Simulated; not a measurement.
# Rh2O4, PBE +U: a self-consistent calculation at fixed positions

Program: an electronic-structure code (development build), plane waves with its own PAW datasets. The cell is a known structure type with other elements put in, at an estimated volume. It was generated, and needn't be a real material.

## Input

Lengths are in Å, energies in eV and positions fractional. Keys for the starting density, mixing and convergence are left out.

```yaml
crystal:
  lattice:
    - [4.5557071, 0.0, 0.0]
    - [0.0, 4.5557071, 0.0]
    - [0.0, 0.0, 2.9947017]
  symmetry: { detect: false, time_reversal: true }
  atoms:
    - { symbol: Rh, position: [0.0, 0.0, 0.0], spin: 5.0 }
    - { symbol: Rh, position: [0.5, 0.5, 0.5], spin: -5.0 }
    - { symbol: O, position: [0.304, 0.304, 0.0] }
    - { symbol: O, position: [0.696, 0.696, 0.0] }
    - { symbol: O, position: [0.804, 0.196, 0.5] }
    - { symbol: O, position: [0.196, 0.804, 0.5] }
kpoints:
  mp_grid: { grid: [4, 4, 6], shift: [0.0, 0.0, 0.5] }
magnetization:
  spin_polarized: true
scf:
  occupations: { method: fermi_dirac, width: 0.0245 }
hamiltonian:
  pseudopotentials: { kind: paw }
  xc: pbe
  hubbard:
    projectors: all-electron-ortho-atomic
    sites: [{ species: Rh, l: d, u_eff: 3.02 }]
basis:
  ecutwfc: 420
```

## Result

- Free energy: -15065.8404 eV per cell, -2510.9734 eV per atom (its zero depends on the PAW datasets)
- Energy extrapolated to zero smearing: -15065.8372 eV per cell
- Valence electrons: 58
- k-points at the start of the run: 48
- Spin: collinear
- Total spin moment of the cell: about -0.8 μB

Electrons near each atom are the smooth valence density's integral over a sphere (radii in Å: Rh 1.40, O 0.95). The spheres may overlap, only waves up to 11 Å⁻¹ are summed, and the values aren't ionic charges. The spin moments are the program's own, from other spheres that don't overlap.

| Atom | Electrons | Spin moment, μB |
|---|---|---|
| Rh 1 | 17.07 | -0.17 |
| Rh 2 | 17.07 | -0.17 |
| O 3 | 5.71 | -0.10 |
| O 4 | 5.71 | -0.10 |
| O 5 | 5.71 | -0.10 |
| O 6 | 5.71 | -0.10 |

Long-wave Fourier components of the smooth valence density, as its integral over the cell times exp(-iG·r), in electrons:

| h k l | d, Å | Re | Im |
|---|---|---|---|
| 1 1 0 | 3.221 | 24.2 | 0.00 |
| 1 -1 0 | 3.221 | 24.2 | 0.00 |
| 0 1 1 | 2.502 | 12.7 | 0.00 |
| 0 1 -1 | 2.502 | 12.7 | 0.00 |
| 1 0 1 | 2.502 | 12.7 | 0.00 |
| 1 0 -1 | 2.502 | 12.7 | 0.00 |
| 0 2 0 | 2.278 | 5.16 | 0.00 |
| 2 0 0 | 2.278 | 5.16 | 0.00 |
| 1 1 1 | 2.193 | -11.9 | 0.00 |
| 1 1 -1 | 2.193 | -11.9 | 0.00 |
| 1 -1 1 | 2.193 | 11.9 | 0.00 |
| 1 -1 -1 | 2.193 | 11.9 | 0.00 |
| 1 2 0 | 2.037 | 7.29 | 0.00 |
| 1 -2 0 | 2.037 | -7.29 | 0.00 |

This state isn't known to be the ground state.
